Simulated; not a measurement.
# Pd4Te8, LDA: a self-consistent calculation at fixed positions

Program: an electronic-structure code (development build), plane waves with its own PAW datasets. The cell is a known structure type with other elements put in, at an estimated volume. It was generated, and needn't be a real material.

## Input

Lengths are in Å, energies in eV and positions fractional. Keys for the starting density, mixing and convergence are left out.

```yaml
crystal:
  lattice:
    - [6.4132, 0.0, 0.0]
    - [0.0, 6.4132, 0.0]
    - [0.0, 0.0, 6.4132]
  atoms:
    - { symbol: Pd, position: [0.0, 0.0, 0.0] }
    - { symbol: Pd, position: [0.5, 0.0, 0.5] }
    - { symbol: Pd, position: [0.5, 0.5, 0.0] }
    - { symbol: Pd, position: [0.0, 0.5, 0.5] }
    - { symbol: Te, position: [0.3827, 0.3827, 0.3827] }
    - { symbol: Te, position: [0.1173, 0.6173, 0.8827] }
    - { symbol: Te, position: [0.8827, 0.1173, 0.6173] }
    - { symbol: Te, position: [0.6173, 0.8827, 0.1173] }
    - { symbol: Te, position: [0.6173, 0.6173, 0.6173] }
    - { symbol: Te, position: [0.8827, 0.3827, 0.1173] }
    - { symbol: Te, position: [0.1173, 0.8827, 0.3827] }
    - { symbol: Te, position: [0.3827, 0.1173, 0.8827] }
kpoints:
  mp_grid: { grid: [3, 3, 3], shift: [0.0, 0.0, 0.0] }
magnetization:
  spin_polarized: false
scf:
  occupations: { method: fermi_dirac, width: 0.0134 }
  lower_state_search: "off"
hamiltonian:
  pseudopotentials: { kind: paw }
  xc: lda
basis:
  ecutwfc: 420
```

## Result

- Free energy: -81998.6518 eV per cell, -6833.2210 eV per atom (its zero depends on the PAW datasets)
- Energy extrapolated to zero smearing: -81998.6473 eV per cell
- Valence electrons: 200
- k-points at the start of the run: 4
- Spin: not polarised

Electrons near each atom are the smooth valence density's integral over a sphere (radii in Å: Pd 1.40, Te 1.40). The spheres may overlap, only waves up to 11 Å⁻¹ are summed, and the values aren't ionic charges.

| Atom | Electrons |
|---|---|
| Pd 1 | 17.53 |
| Pd 2 | 17.53 |
| Pd 3 | 17.53 |
| Pd 4 | 17.53 |
| Te 5 | 14.24 |
| Te 6 | 14.24 |
| Te 7 | 14.24 |
| Te 8 | 14.24 |
| Te 9 | 14.24 |
| Te 10 | 14.24 |
| Te 11 | 14.24 |
| Te 12 | 14.24 |

Long-wave Fourier components of the smooth valence density, as the integral over the cell of the density times exp(-iG·r), in electrons:

| h k l | d, Å | Re | Im |
|---|---|---|---|
| 1 1 1 | 3.703 | 18.1 | 0.00 |
| 1 1 -1 | 3.703 | 18.1 | 0.00 |
| 1 -1 1 | 3.703 | 18.1 | 0.00 |
| 1 -1 -1 | 3.703 | 18.1 | 0.00 |
| 0 0 2 | 3.207 | 56.6 | 0.00 |
| 0 2 0 | 3.207 | 56.6 | 0.00 |
| 2 0 0 | 3.207 | 56.6 | 0.00 |
| 0 2 1 | 2.868 | 48.1 | 0.00 |
| 0 2 -1 | 2.868 | -48.1 | 0.00 |
| 1 0 2 | 2.868 | 48.1 | 0.00 |
| 1 0 -2 | 2.868 | -48.1 | 0.00 |
| 2 1 0 | 2.868 | 48.1 | 0.00 |
| 2 -1 0 | 2.868 | -48.1 | 0.00 |
| 1 1 2 | 2.618 | -32.7 | 0.00 |

This state isn't known to be the ground state.
